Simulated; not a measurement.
# Eu2V2Te6, r2SCAN: a self-consistent calculation at fixed positions

Program: an electronic-structure code (development build), plane waves with its own PAW datasets. The cell is a known structure type with other elements put in, then strained and with its atoms displaced. It was generated, and needn't be a real material.

## Input

Lengths are in Å, energies in eV and positions fractional. Keys for the starting density, mixing and convergence are left out.

```yaml
crystal:
  lattice:
    - [7.309011, -0.209073, 0.000762]
    - [-3.835568, 6.494331, -0.014089]
    - [0.000637, -0.013236, 6.228201]
  atoms:
    - { symbol: Eu, position: [0.3278, 0.666147, 0.753209] }
    - { symbol: Eu, position: [0.65516, 0.339481, 0.240013] }
    - { symbol: V, position: [0.992121, 0.006319, 0.987462] }
    - { symbol: V, position: [0.006197, 0.006482, 0.502675] }
    - { symbol: Te, position: [0.165078, 0.332996, 0.259644] }
    - { symbol: Te, position: [0.830719, 0.161343, 0.74139] }
    - { symbol: Te, position: [0.669614, 0.842556, 0.246475] }
    - { symbol: Te, position: [0.834388, 0.671965, 0.738428] }
    - { symbol: Te, position: [0.152719, 0.833464, 0.265422] }
    - { symbol: Te, position: [0.325452, 0.158169, 0.741934] }
kpoints:
  mp_grid: { grid: [3, 3, 3], shift: [0.5, 0.0, 0.0] }
magnetization:
  spin_polarized: false
scf:
  occupations: { method: fermi_dirac, width: 0.1041 }
  lower_state_search: standard
hamiltonian:
  pseudopotentials: { kind: paw }
  xc: r2scan
basis:
  ecutwfc: 500
```

## Result

- Free energy: -65354.4394 eV per cell, -6535.4439 eV per atom (its zero depends on the PAW datasets)
- Energy extrapolated to zero smearing: -65354.1186 eV per cell
- Valence electrons: 156
- k-points at the start of the run: 14
- Spin: not polarised

Electrons near each atom are the smooth valence density's integral over a sphere (radii in Å: Eu 1.40, V 1.40, Te 1.40). The spheres may overlap, only waves up to 11 Å⁻¹ are summed, and the values aren't ionic charges.

| Atom | Electrons |
|---|---|
| Eu 1 | 14.59 |
| Eu 2 | 14.59 |
| V 3 | 12.34 |
| V 4 | 12.53 |
| Te 5 | 14.25 |
| Te 6 | 14.27 |
| Te 7 | 14.26 |
| Te 8 | 14.25 |
| Te 9 | 14.25 |
| Te 10 | 14.30 |

Long-wave Fourier components of the smooth valence density, as its integral over the cell times exp(-iG·r), in electrons:

| h k l | d, Å | Re | Im |
|---|---|---|---|
| 1 -1 0 | 6.498 | 24.8 | 0.13 |
| 0 1 0 | 6.382 | 24.4 | -0.23 |
| 0 0 1 | 6.228 | -3.20 | 1.11 |
| 1 0 0 | 6.187 | 24.0 | -0.08 |
| 1 -1 1 | 4.501 | -1.97 | 1.15 |
| 1 -1 -1 | 4.492 | 0.53 | 2.47 |
| 0 1 -1 | 4.467 | 0.21 | -2.31 |
| 0 1 1 | 4.448 | -2.05 | 1.72 |
| 1 0 -1 | 4.394 | -3.26 | 1.02 |
| 1 0 1 | 4.385 | -1.30 | 3.78 |
| 1 -2 0 | 3.770 | 19.2 | 2.98 |
| 2 -1 0 | 3.650 | 18.9 | 1.51 |
| 1 1 0 | 3.588 | 18.9 | 1.63 |
| 2 -2 0 | 3.249 | -26.4 | -1.64 |

This state isn't known to be the ground state.
